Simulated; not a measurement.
# Se4Co3, PBE: a self-consistent calculation at fixed positions

Program: an electronic-structure code (development build), plane waves with its own PAW datasets. The cell matches entry 9012804 of the Crystallography Open Database, at 1.011 times its volume per atom.

## Input

Lengths are in Å, energies in eV and positions fractional. Keys for the starting density, mixing and convergence are left out.

```yaml
crystal:
  lattice:
    - [0.0, 3.586771, 0.0]
    - [5.988107, -1.793385, 0.0]
    - [3.016553, 0.0, -5.369938]
  atoms:
    - { symbol: Se, position: [0.6181, 0.2362, 0.041] }
    - { symbol: Se, position: [0.3819, 0.7638, 0.959] }
    - { symbol: Se, position: [0.1346, 0.2692, 0.54] }
    - { symbol: Se, position: [0.8654, 0.7308, 0.46] }
    - { symbol: Co, position: [0.5, 0.0, 0.5] }
    - { symbol: Co, position: [0.7567, 0.5134, 0.222] }
    - { symbol: Co, position: [0.2433, 0.4866, 0.778] }
kpoints:
  mp_grid: { grid: [5, 4, 4], shift: [0.5, 0.0, 0.5] }
magnetization:
  spin_polarized: false
scf:
  occupations: { method: fermi_dirac, width: 0.0755 }
  lower_state_search: "off"
hamiltonian:
  pseudopotentials: { kind: paw }
  xc: pbe
basis:
  ecutwfc: 420
```

## Result

- Free energy: -37256.4462 eV per cell, -5322.3495 eV per atom (its zero depends on the PAW datasets)
- Energy extrapolated to zero smearing: -37256.3791 eV per cell
- Valence electrons: 115
- k-points at the start of the run: 40
- Spin: not polarised

Electrons near each atom are the smooth valence density's integral over a sphere (radii in Å: Se 1.40, Co 1.39). The spheres may overlap, only waves up to 11 Å⁻¹ are summed, and the values aren't ionic charges.

| Atom | Electrons |
|---|---|
| Se 1 | 15.11 |
| Se 2 | 15.11 |
| Se 3 | 15.12 |
| Se 4 | 15.12 |
| Co 5 | 16.79 |
| Co 6 | 16.93 |
| Co 7 | 16.93 |

Long-wave Fourier components of the smooth valence density, as its integral over the cell times exp(-iG·r), in electrons:

| h k l | d, Å | Re | Im |
|---|---|---|---|
| 0 0 1 | 5.370 | -9.93 | 0.00 |
| 0 1 1 | 5.239 | -12.7 | 0.00 |
| 0 1 0 | 5.221 | -16.0 | 0.00 |
| 1 0 0 | 3.392 | -13.9 | 0.00 |
| 1 -1 0 | 3.392 | -13.9 | 0.00 |
| 1 0 1 | 3.099 | 16.1 | 0.00 |
| 1 -1 -1 | 3.099 | 16.1 | 0.00 |
| 0 1 2 | 3.078 | 15.4 | 0.00 |
| 0 1 -1 | 3.067 | -14.8 | 0.00 |
| 0 2 1 | 2.994 | -14.9 | 0.00 |
| 0 0 2 | 2.685 | 24.7 | 0.00 |
| 1 -1 1 | 2.682 | -45.6 | 0.00 |
| 1 0 -1 | 2.682 | -45.6 | 0.00 |
| 1 1 1 | 2.649 | 22.7 | 0.00 |

This state isn't known to be the ground state.
